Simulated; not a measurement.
# Hf4B4Pd4, PBE: a self-consistent calculation at fixed positions

Program: an electronic-structure code (development build), plane waves with its own PAW datasets. The cell is a known structure type with other elements put in, at an estimated volume. It was generated, and needn't be a real material.

## Input

Lengths are in Å, energies in eV and positions fractional. Keys for the starting density, mixing and convergence are left out.

```yaml
crystal:
  lattice:
    - [6.227192, 0.0, 0.0]
    - [0.0, 3.671863, 0.0]
    - [0.0, 0.0, 7.170275]
  atoms:
    - { symbol: Hf, position: [0.0274, 0.25, 0.1815] }
    - { symbol: Hf, position: [0.4726, 0.75, 0.6815] }
    - { symbol: Hf, position: [0.5274, 0.25, 0.3185] }
    - { symbol: Hf, position: [0.9726, 0.75, 0.8185] }
    - { symbol: B, position: [0.7645, 0.25, 0.6312] }
    - { symbol: B, position: [0.7355, 0.75, 0.1312] }
    - { symbol: B, position: [0.2645, 0.25, 0.8688] }
    - { symbol: B, position: [0.2355, 0.75, 0.3688] }
    - { symbol: Pd, position: [0.1426, 0.25, 0.559] }
    - { symbol: Pd, position: [0.3574, 0.75, 0.059] }
    - { symbol: Pd, position: [0.6426, 0.25, 0.941] }
    - { symbol: Pd, position: [0.8574, 0.75, 0.441] }
kpoints:
  mp_grid: { grid: [3, 5, 3], shift: [0.0, 0.0, 0.5] }
magnetization:
  spin_polarized: false
scf:
  occupations: { method: fermi_dirac }
  lower_state_search: "off"
hamiltonian:
  pseudopotentials: { kind: paw }
  xc: pbe
basis:
  ecutwfc: 420
```

## Result

- Free energy: -91406.9557 eV per cell, -7617.2463 eV per atom (its zero depends on the PAW datasets)
- Energy extrapolated to zero smearing: -91406.8078 eV per cell
- Valence electrons: 188
- k-points at the start of the run: 12
- Spin: not polarised

Electrons near each atom are the smooth valence density's integral over a sphere (radii in Å: Hf 1.40, B 1.15, Pd 1.40). The spheres may overlap, only waves up to 11 Å⁻¹ are summed, and the values aren't ionic charges.

| Atom | Electrons |
|---|---|
| Hf 1 | 24.06 |
| Hf 2 | 24.06 |
| Hf 3 | 24.06 |
| Hf 4 | 24.06 |
| B 5 | 2.75 |
| B 6 | 2.75 |
| B 7 | 2.75 |
| B 8 | 2.75 |
| Pd 9 | 17.67 |
| Pd 10 | 17.67 |
| Pd 11 | 17.67 |
| Pd 12 | 17.67 |

Long-wave Fourier components of the smooth valence density, as its integral over the cell times exp(-iG·r), in electrons:

| h k l | d, Å | Re | Im |
|---|---|---|---|
| 1 0 1 | 4.702 | 0.38 | 0.00 |
| 1 0 -1 | 4.702 | 0.38 | 0.00 |
| 0 0 2 | 3.585 | -12.1 | 0.00 |
| 0 1 1 | 3.268 | -44.0 | 0.00 |
| 0 1 -1 | 3.268 | 44.0 | 0.00 |
| 2 0 0 | 3.114 | 50.7 | 0.00 |
| 1 0 2 | 3.107 | -28.6 | 0.00 |
| 1 0 -2 | 3.107 | 28.6 | 0.00 |
| 1 1 1 | 2.894 | 24.5 | 0.00 |
| 1 1 -1 | 2.894 | 24.5 | 0.00 |
| 1 -1 1 | 2.894 | -24.5 | 0.00 |
| 1 -1 -1 | 2.894 | -24.5 | 0.00 |
| 2 0 1 | 2.856 | -5.51 | 0.00 |
| 2 0 -1 | 2.856 | 5.51 | 0.00 |

This state isn't known to be the ground state.
